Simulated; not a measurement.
# F10As2, PBE: a self-consistent calculation at fixed positions

Program: an electronic-structure code (development build), plane waves with its own PAW datasets. The cell is a crystal's, with a point defect. It was generated, and needn't be a real material. It carries a charge of +1 e.

## Input

Lengths are in Å, energies in eV and positions fractional. Keys for the starting density, mixing and convergence are left out.

```yaml
crystal:
  lattice:
    - [3.00622, 5.216786, -0.043807]
    - [-2.580802, 4.971171, 0.0463]
    - [-0.100147, 0.001599, 6.632379]
  atoms:
    - { symbol: F, position: [0.322093, 0.345456, 0.97576] }
    - { symbol: F, position: [0.693234, 0.644323, 0.484965] }
    - { symbol: F, position: [0.337511, 0.336759, 0.528612] }
    - { symbol: F, position: [0.645023, 0.673931, 0.012251] }
    - { symbol: F, position: [0.190999, 0.173377, 0.23247] }
    - { symbol: As, position: [0.822824, 0.328473, 0.732663] }
    - { symbol: F, position: [0.664232, 0.164865, 0.264689] }
    - { symbol: F, position: [0.829256, 0.828901, 0.759575] }
    - { symbol: F, position: [0.178493, 0.651299, 0.263813] }
    - { symbol: F, position: [0.316269, 0.844179, 0.741699] }
    - { symbol: As, position: [0.327746, 0.3279, 0.250066] }
    - { symbol: F, position: [0.672768, 0.662917, 0.755289] }
kpoints:
  mp_grid: { grid: [4, 4, 3], shift: [0.5, 0.0, 0.0] }
magnetization:
  spin_polarized: false
scf:
  occupations: { method: fermi_dirac }
  lower_state_search: "off"
hamiltonian:
  pseudopotentials: { kind: paw }
  xc: pbe
total_charge: 1
basis:
  ecutwfc: 420
```

## Result

- Free energy: -17776.2184 eV per cell, -1481.3515 eV per atom (its zero depends on the PAW datasets)
- Energy extrapolated to zero smearing: -17776.0651 eV per cell
- Valence electrons: 99
- k-points at the start of the run: 24
- Spin: not polarised

Electrons near each atom are the smooth valence density's integral over a sphere (radii in Å: F 0.96, As 1.40). The spheres may overlap, only waves up to 11 Å⁻¹ are summed, and the values aren't ionic charges.

| Atom | Electrons |
|---|---|
| F 1 | 6.68 |
| F 2 | 6.47 |
| F 3 | 6.66 |
| F 4 | 6.44 |
| F 5 | 7.00 |
| As 6 | 14.30 |
| F 7 | 6.71 |
| F 8 | 6.47 |
| F 9 | 6.92 |
| F 10 | 6.44 |
| As 11 | 18.54 |
| F 12 | 6.83 |

Long-wave Fourier components of the smooth valence density, as the integral over the cell of the density times exp(-iG·r), in electrons:

| h k l | d, Å | Re | Im |
|---|---|---|---|
| 0 0 1 | 6.630 | -1.58 | 0.84 |
| 1 1 0 | 5.080 | -13.2 | 1.59 |
| 1 0 0 | 5.070 | -13.4 | -1.28 |
| 0 1 0 | 4.717 | -19.1 | -11.0 |
| 1 0 -1 | 4.082 | 27.0 | -7.91 |
| 1 1 1 | 4.037 | 25.1 | 6.92 |
| 1 1 -1 | 4.027 | -28.6 | -7.84 |
| 1 0 1 | 3.976 | -28.9 | 3.54 |
| 0 1 1 | 3.895 | -16.8 | 1.87 |
| 0 1 -1 | 3.794 | 19.6 | 1.10 |
| 0 0 2 | 3.315 | -31.5 | -1.13 |
| 2 1 0 | 3.010 | 30.0 | 2.59 |
| 1 0 -2 | 2.810 | -7.87 | 1.53 |
| 1 2 0 | 2.790 | 20.5 | 0.23 |

This state isn't known to be the ground state.
